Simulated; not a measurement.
# GeBaAg2Se4, r2SCAN: a self-consistent calculation at fixed positions

Program: an electronic-structure code (development build), plane waves with its own PAW datasets. The cell is strained, with displaced atoms. It was generated, and needn't be a real material.

## Input

Lengths are in Å, energies in eV and positions fractional. Keys for the starting density, mixing and convergence are left out.

```yaml
crystal:
  lattice:
    - [-3.693328, 3.60187, 3.984604]
    - [3.563121, -3.752391, 4.005716]
    - [3.694956, 3.753974, -4.11707]
  atoms:
    - { symbol: Ge, position: [0.482003, 0.502867, 0.996388] }
    - { symbol: Ba, position: [0.984474, 0.983507, 0.98944] }
    - { symbol: Ag, position: [0.715953, 0.219686, 0.509684] }
    - { symbol: Ag, position: [0.300158, 0.805783, 0.509327] }
    - { symbol: Se, position: [0.83871, 0.854333, 0.369199] }
    - { symbol: Se, position: [0.48033, 0.471516, 0.628718] }
    - { symbol: Se, position: [0.153236, 0.523411, 0.998231] }
    - { symbol: Se, position: [0.540617, 0.132524, 0.013882] }
kpoints:
  mp_grid: { grid: [4, 4, 4], shift: [0.0, 0.0, 0.5] }
magnetization:
  spin_polarized: false
scf:
  occupations: { method: fermi_dirac }
  lower_state_search: "off"
hamiltonian:
  pseudopotentials: { kind: paw }
  xc: r2scan
basis:
  ecutwfc: 500
```

## Result

- Free energy: -47393.9930 eV per cell, -5924.2491 eV per atom (its zero depends on the PAW datasets)
- Energy extrapolated to zero smearing: -47393.9924 eV per cell
- Valence electrons: 126
- k-points at the start of the run: 32
- Spin: not polarised

Electrons near each atom are the smooth valence density's integral over a sphere (radii in Å: Ge 1.40, Ba 1.40, Ag 1.40, Se 1.40). The spheres may overlap, only waves up to 11 Å⁻¹ are summed, and the values aren't ionic charges.

| Atom | Electrons |
|---|---|
| Ge 1 | 13.24 |
| Ba 2 | 7.31 |
| Ag 3 | 17.99 |
| Ag 4 | 17.91 |
| Se 5 | 15.14 |
| Se 6 | 15.11 |
| Se 7 | 15.22 |
| Se 8 | 15.02 |

Long-wave Fourier components of the smooth valence density, as the integral over the cell of the density times exp(-iG·r), in electrons:

| h k l | d, Å | Re | Im |
|---|---|---|---|
| 0 1 -1 | 5.510 | -24.0 | 4.03 |
| 1 0 -1 | 5.456 | -8.00 | -1.43 |
| 1 0 0 | 5.311 | -26.0 | 1.95 |
| 0 1 0 | 5.287 | -6.27 | 0.49 |
| 1 -1 0 | 5.165 | -7.79 | 3.67 |
| 0 0 1 | 5.163 | -5.50 | 1.47 |
| 1 1 -1 | 3.992 | -33.2 | 2.66 |
| 1 -1 1 | 3.676 | 9.05 | 3.63 |
| 1 -1 -1 | 3.628 | 7.51 | 4.54 |
| 1 1 -2 | 3.235 | 31.9 | 33.9 |
| 0 2 -1 | 3.164 | 36.1 | -36.9 |
| 2 0 -1 | 3.153 | 32.4 | -33.9 |
| 1 1 0 | 3.087 | 31.8 | 32.2 |
| 0 1 -2 | 3.084 | 9.48 | -22.5 |

This state isn't known to be the ground state.
